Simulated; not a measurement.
# VCl2, HSE06: a self-consistent calculation at fixed positions

Program: an electronic-structure code (development build), plane waves with its own PAW datasets. The cell matches entry 1528165 of the Crystallography Open Database, at 1.027 times its volume per atom.

## Input

Lengths are in Å, energies in eV and positions fractional. Keys for the starting density, mixing and convergence are left out.

```yaml
crystal:
  lattice:
    - [1.816307, 3.145935, 0.0]
    - [-1.816307, 3.145935, 0.0]
    - [0.0, 0.0, 5.882818]
  atoms:
    - { symbol: V, position: [0.0, 0.0, 0.0], spin: 2.0 }
    - { symbol: Cl, position: [0.3333, 0.3334, 0.25], spin: 0.0 }
    - { symbol: Cl, position: [0.6667, 0.6666, 0.75], spin: 0.0 }
kpoints:
  mp_grid: { grid: [6, 6, 3], shift: [0, 0, 0] }
magnetization:
  spin_polarized: true
scf:
  occupations: { method: fermi_dirac }
hamiltonian:
  pseudopotentials: { kind: paw }
  xc: hse06
basis:
  ecutwfc: 420
```

## Result

- Free energy: -5076.5191 eV per cell, -1692.1730 eV per atom (its zero depends on the PAW datasets)
- Energy extrapolated to zero smearing: -5076.5191 eV per cell
- Valence electrons: 27
- k-points at the start of the run: 34
- Spin: collinear
- Total spin moment of the cell: about 3.0 μB

Electrons near each atom are the smooth valence density's integral over a sphere (radii in Å: V 1.40, Cl 1.28). The spheres may overlap, only waves up to 11 Å⁻¹ are summed, and the values aren't ionic charges. The spin moments are the program's own, from other spheres that don't overlap.

| Atom | Electrons | Spin moment, μB |
|---|---|---|
| V 1 | 11.80 | 2.57 |
| Cl 2 | 6.27 | 0.00 |
| Cl 3 | 6.27 | 0.00 |

Long-wave Fourier components of the smooth valence density, as its integral over the cell times exp(-iG·r), in electrons:

| h k l | d, Å | Re | Im |
|---|---|---|---|
| 0 0 1 | 5.883 | 11.2 | 0.00 |
| 0 1 0 | 3.146 | 4.85 | 0.00 |
| 1 0 0 | 3.146 | 4.85 | 0.00 |
| 1 1 0 | 3.146 | 4.85 | 0.00 |
| 0 0 2 | 2.941 | 1.46 | 0.00 |
| 0 1 1 | 2.774 | 2.47 | 0.00 |
| 0 1 -1 | 2.774 | 13.2 | 0.00 |
| 1 0 1 | 2.774 | 2.47 | 0.00 |
| 1 0 -1 | 2.774 | 13.2 | 0.00 |
| 1 1 1 | 2.774 | 13.2 | 0.00 |
| 1 1 -1 | 2.774 | 2.47 | 0.00 |
| 0 1 2 | 2.149 | 7.98 | 0.00 |
| 0 1 -2 | 2.149 | 8.14 | 0.00 |
| 1 0 2 | 2.149 | 7.98 | 0.00 |

This state isn't known to be the ground state.
